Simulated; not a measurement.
# Mo2S4, a composed functional: a self-consistent calculation at fixed positions

Program: an electronic-structure code (development build), plane waves with its own PAW datasets. The cell is a slab in vacuum. It was generated, and needn't be a real material.

## Input

Lengths are in Å, energies in eV and positions fractional. Keys for the starting density, mixing and convergence are left out.

```yaml
crystal:
  lattice:
    - [12.356982, 0.0, 0.0]
    - [0.00806, 3.060101, 0.0]
    - [0.0, 0.0, 19.019119]
  atoms:
    - { symbol: Mo, position: [0.256173, 0.240289, 0.4469187] }
    - { symbol: Mo, position: [0.734777, 0.286366, 0.5530813] }
    - { symbol: S, position: [0.6184, 0.275874, 0.45124362] }
    - { symbol: S, position: [0.13815, 0.234224, 0.54731709] }
    - { symbol: S, position: [0.874938, 0.26534, 0.45214952] }
    - { symbol: S, position: [0.35658, 0.284817, 0.5462753] }
kpoints:
  mp_grid: { grid: [2, 6, 1], shift: [0.0, 0.5, 0.0] }
magnetization:
  spin_polarized: false
scf:
  occupations: { method: fermi_dirac }
  lower_state_search: "off"
hamiltonian:
  pseudopotentials: { kind: paw }
  xc: { exchange: r2scan, correlation: pbesol }
efield:
  axis: 3
  dipole_correction: true
basis:
  ecutwfc: 500
```

## Result

- Free energy: -13574.1146 eV per cell, -2262.3524 eV per atom (its zero depends on the PAW datasets)
- Energy extrapolated to zero smearing: -13573.9918 eV per cell
- Valence electrons: 52
- k-points at the start of the run: 6
- Spin: not polarised

Electrons near each atom are the smooth valence density's integral over a sphere (radii in Å: Mo 1.40, S 1.32). The spheres may overlap, only waves up to 11 Å⁻¹ are summed, and the values aren't ionic charges.

| Atom | Electrons |
|---|---|
| Mo 1 | 12.39 |
| Mo 2 | 12.19 |
| S 3 | 5.04 |
| S 4 | 5.06 |
| S 5 | 4.94 |
| S 6 | 5.16 |

Long-wave Fourier components of the smooth valence density, as its integral over the cell times exp(-iG·r), in electrons:

| h k l | d, Å | Re | Im |
|---|---|---|---|
| 0 0 1 | 19.019 | -48.5 | -0.12 |
| 1 0 0 | 12.357 | -1.79 | -0.94 |
| 1 0 1 | 10.362 | -1.87 | 0.81 |
| 1 0 -1 | 10.362 | 5.20 | 1.01 |
| 0 0 2 | 9.510 | 38.9 | 0.20 |
| 1 0 2 | 7.536 | 5.13 | -0.64 |
| 1 0 -2 | 7.536 | -7.79 | -1.01 |
| 0 0 3 | 6.340 | -25.7 | -0.22 |
| 2 0 0 | 6.178 | -24.8 | -1.38 |
| 2 0 1 | 5.876 | 24.2 | 0.66 |
| 2 0 -1 | 5.876 | 22.1 | 1.88 |
| 1 0 3 | 5.641 | -7.47 | 0.44 |
| 1 0 -3 | 5.641 | 9.19 | 0.94 |
| 2 0 2 | 5.181 | -20.4 | 0.12 |

This state isn't known to be the ground state.
